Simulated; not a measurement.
# KScS2, a composed functional +U: a self-consistent calculation at fixed positions

Program: an electronic-structure code (development build), plane waves with its own PAW datasets. The cell is strained, with displaced atoms. It was generated, and needn't be a real material.

## Input

Lengths are in Å, energies in eV and positions fractional. Keys for the starting density, mixing and convergence are left out.

```yaml
crystal:
  lattice:
    - [3.881822, 0.001015, 0.007039]
    - [-1.940032, 3.355297, -0.019056]
    - [0.012788, -2.271283, 7.243273]
  atoms:
    - { symbol: K, position: [0.019816, 0.003255, 0.043198] }
    - { symbol: Sc, position: [0.464891, 0.01696, 0.514553] }
    - { symbol: S, position: [0.234714, 0.507589, 0.676159] }
    - { symbol: S, position: [0.828208, 0.606787, 0.295163] }
kpoints:
  mp_grid: { grid: [5, 6, 3], shift: [0.0, 0.5, 0.0] }
magnetization:
  spin_polarized: false
scf:
  occupations: { method: fermi_dirac }
  lower_state_search: "off"
hamiltonian:
  pseudopotentials: { kind: paw }
  xc: { exchange: r2scan, correlation: pbe }
  hubbard:
    projectors: all-electron-ortho-atomic
    sites: [{ species: Sc, l: d, u_eff: 4.28 }]
basis:
  ecutwfc: 500
```

## Result

- Free energy: -5500.1154 eV per cell, -1375.0289 eV per atom (its zero depends on the PAW datasets)
- Energy extrapolated to zero smearing: -5500.1154 eV per cell
- Valence electrons: 32
- k-points at the start of the run: 45
- Spin: not polarised

Electrons near each atom are the smooth valence density's integral over a sphere (radii in Å: K 1.40, Sc 1.40, S 1.32). The spheres may overlap, only waves up to 11 Å⁻¹ are summed, and the values aren't ionic charges.

| Atom | Electrons |
|---|---|
| K 1 | 7.93 |
| Sc 2 | 9.39 |
| S 3 | 5.55 |
| S 4 | 5.51 |

Eigenvalues of the Hubbard occupation matrices (for one spin):

- Sc 2 3d: 0.07 0.07 0.08 0.21 0.24

Long-wave Fourier components of the smooth valence density, as its integral over the cell times exp(-iG·r), in electrons:

| h k l | d, Å | Re | Im |
|---|---|---|---|
| 0 0 1 | 7.233 | -5.87 | -1.64 |
| 0 0 2 | 3.616 | 6.77 | -5.23 |
| 0 1 -1 | 3.321 | -0.92 | 1.28 |
| 1 0 0 | 3.321 | 0.84 | -2.52 |
| 1 -1 0 | 3.316 | -0.70 | -2.70 |
| 1 -1 1 | 3.216 | 5.77 | -1.88 |
| 1 0 -1 | 3.212 | 5.66 | 4.57 |
| 0 1 0 | 3.197 | 6.39 | 1.27 |
| 0 1 -2 | 2.866 | 14.0 | 0.48 |
| 1 0 1 | 2.855 | 14.2 | -1.51 |
| 1 -1 -1 | 2.846 | 14.7 | 3.50 |
| 1 -1 2 | 2.667 | 0.80 | -2.54 |
| 1 0 -2 | 2.659 | 0.73 | -1.15 |
| 0 1 1 | 2.643 | 1.42 | -0.92 |

This state isn't known to be the ground state.
